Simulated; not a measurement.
# Au4In2Lu2, a composed functional: a self-consistent calculation at fixed positions

Program: an electronic-structure code (development build), plane waves with its own PAW datasets. The cell is strained, with displaced atoms. It was generated, and needn't be a real material.

## Input

Lengths are in Å, energies in eV and positions fractional. Keys for the starting density, mixing and convergence are left out.

```yaml
crystal:
  lattice:
    - [-3.428572, 6.676215, 3.576783]
    - [3.212639, 0.027292, 3.306266]
    - [3.34938, 3.353237, -0.10945]
  atoms:
    - { symbol: Au, position: [0.12945, 0.388399, 0.254412] }
    - { symbol: Au, position: [0.607966, 0.831957, 0.278482] }
    - { symbol: Au, position: [0.371452, 0.136128, 0.738629] }
    - { symbol: Au, position: [0.890331, 0.64615, 0.732186] }
    - { symbol: In, position: [0.997144, 0.008874, 0.041201] }
    - { symbol: In, position: [0.512038, 0.535454, 0.034181] }
    - { symbol: Lu, position: [0.229617, 0.746714, 0.487276] }
    - { symbol: Lu, position: [0.73596, 0.295221, 0.478293] }
kpoints:
  mp_grid: { grid: [1, 3, 3], shift: [0, 0, 0] }
magnetization:
  spin_polarized: false
scf:
  occupations: { method: fermi_dirac, width: 0.0138 }
hamiltonian:
  pseudopotentials: { kind: paw }
  xc: { preset: r2scan0, exx: 0.051 }
basis:
  ecutwfc: 500
```

## Result

The hybrid ran on the mesh above. Its free energy and density were then corrected to a 3×5×5 mesh, by adding the change that an r2SCAN run showed between the two meshes.

- Free energy: -93364.5818 eV per cell, -11670.5727 eV per atom (its zero depends on the PAW datasets)
- Valence electrons: 152
- k-points at the start of the run: 5
- Spin: not polarised

Electrons near each atom are the smooth valence density's integral over a sphere (radii in Å: Au 1.40, In 1.40, Lu 1.40). The spheres may overlap, only waves up to 11 Å⁻¹ are summed, and the values aren't ionic charges.

| Atom | Electrons |
|---|---|
| Au 1 | 18.07 |
| Au 2 | 18.17 |
| Au 3 | 18.01 |
| Au 4 | 18.06 |
| In 5 | 11.60 |
| In 6 | 11.70 |
| Lu 7 | 23.07 |
| Lu 8 | 23.03 |

Long-wave Fourier components of the smooth valence density, as its integral over the cell times exp(-iG·r), in electrons:

| h k l | d, Å | Re | Im |
|---|---|---|---|
| 1 0 0 | 7.954 | 0.77 | -2.09 |
| 1 0 1 | 4.062 | 1.35 | 1.20 |
| 0 1 0 | 4.015 | -8.98 | 6.16 |
| 0 0 1 | 3.980 | -26.7 | -8.53 |
| 2 0 0 | 3.977 | -15.7 | -9.48 |
| 0 1 1 | 3.962 | 7.18 | 3.21 |
| 1 1 1 | 3.813 | -23.8 | -10.7 |
| 1 -1 0 | 3.772 | -16.0 | -7.29 |
| 1 1 0 | 3.422 | 1.94 | -3.42 |
| 2 0 1 | 3.339 | -0.85 | 7.09 |
| 1 -1 -1 | 3.328 | 0.24 | 9.82 |
| 1 0 -1 | 3.207 | -0.69 | -2.23 |
| 2 1 1 | 3.080 | -2.70 | -4.64 |
| 2 -1 0 | 3.013 | 1.50 | 0.75 |

This state isn't known to be the ground state.
